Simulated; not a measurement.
# SnO6GdBa2, r2SCAN: a self-consistent calculation at fixed positions

Program: an electronic-structure code (development build), plane waves with its own PAW datasets. The cell is a known structure type with other elements put in, at an estimated volume. It was generated, and needn't be a real material.

## Input

Lengths are in Å, energies in eV and positions fractional. Keys for the starting density, mixing and convergence are left out.

```yaml
crystal:
  lattice:
    - [0.0, 6.187279, 0.0]
    - [6.187279, 0.0, 0.0]
    - [3.093639, 3.093639, -4.394022]
  atoms:
    - { symbol: Sn, position: [0.5, 0.5, 0.0] }
    - { symbol: O, position: [0.269, 0.269, 0.462] }
    - { symbol: O, position: [0.731, 0.731, 0.538] }
    - { symbol: Gd, position: [0.0, 0.0, 0.0] }
    - { symbol: O, position: [0.3, 0.242, 0.0] }
    - { symbol: O, position: [0.242, 0.7, 0.0] }
    - { symbol: O, position: [0.7, 0.758, 0.0] }
    - { symbol: O, position: [0.758, 0.3, 0.0] }
    - { symbol: Ba, position: [0.75, 0.25, 0.5] }
    - { symbol: Ba, position: [0.25, 0.75, 0.5] }
kpoints:
  mp_grid: { grid: [4, 4, 4], shift: [0.0, 0.0, 0.5] }
magnetization:
  spin_polarized: false
scf:
  occupations: { method: fermi_dirac }
  lower_state_search: standard
hamiltonian:
  pseudopotentials: { kind: paw }
  xc: r2scan
basis:
  ecutwfc: 500
```

## Result

- Free energy: -30727.8904 eV per cell, -3072.7890 eV per atom (its zero depends on the PAW datasets)
- Energy extrapolated to zero smearing: -30727.8368 eV per cell
- Valence electrons: 88
- k-points at the start of the run: 12
- Spin: not polarised

Electrons near each atom are the smooth valence density's integral over a sphere (radii in Å: Sn 1.40, O 0.95, Gd 1.40, Ba 1.40). The spheres may overlap, only waves up to 11 Å⁻¹ are summed, and the values aren't ionic charges.

| Atom | Electrons |
|---|---|
| Sn 1 | 12.92 |
| O 2 | 5.66 |
| O 3 | 5.66 |
| Gd 4 | 15.69 |
| O 5 | 5.67 |
| O 6 | 5.67 |
| O 7 | 5.67 |
| O 8 | 5.67 |
| Ba 9 | 7.31 |
| Ba 10 | 7.31 |

Long-wave Fourier components of the smooth valence density, as its integral over the cell times exp(-iG·r), in electrons:

| h k l | d, Å | Re | Im |
|---|---|---|---|
| 0 1 0 | 5.059 | -0.98 | 0.00 |
| 1 0 0 | 5.059 | -0.98 | 0.00 |
| 0 1 1 | 5.059 | -0.98 | 0.00 |
| 1 0 1 | 5.059 | -0.98 | 0.00 |
| 0 0 1 | 4.394 | 23.3 | 0.00 |
| 1 -1 0 | 4.375 | 22.6 | 0.00 |
| 1 1 1 | 4.375 | 22.6 | 0.00 |
| 1 1 0 | 3.100 | 16.8 | 0.00 |
| 1 -1 1 | 3.100 | 16.8 | 0.00 |
| 1 -1 -1 | 3.100 | 16.8 | 0.00 |
| 1 1 2 | 3.100 | 16.8 | 0.00 |
| 0 2 1 | 3.094 | 18.6 | 0.00 |
| 2 0 1 | 3.094 | 18.6 | 0.00 |
| 0 1 -1 | 2.648 | 2.81 | 0.00 |

This state isn't known to be the ground state.
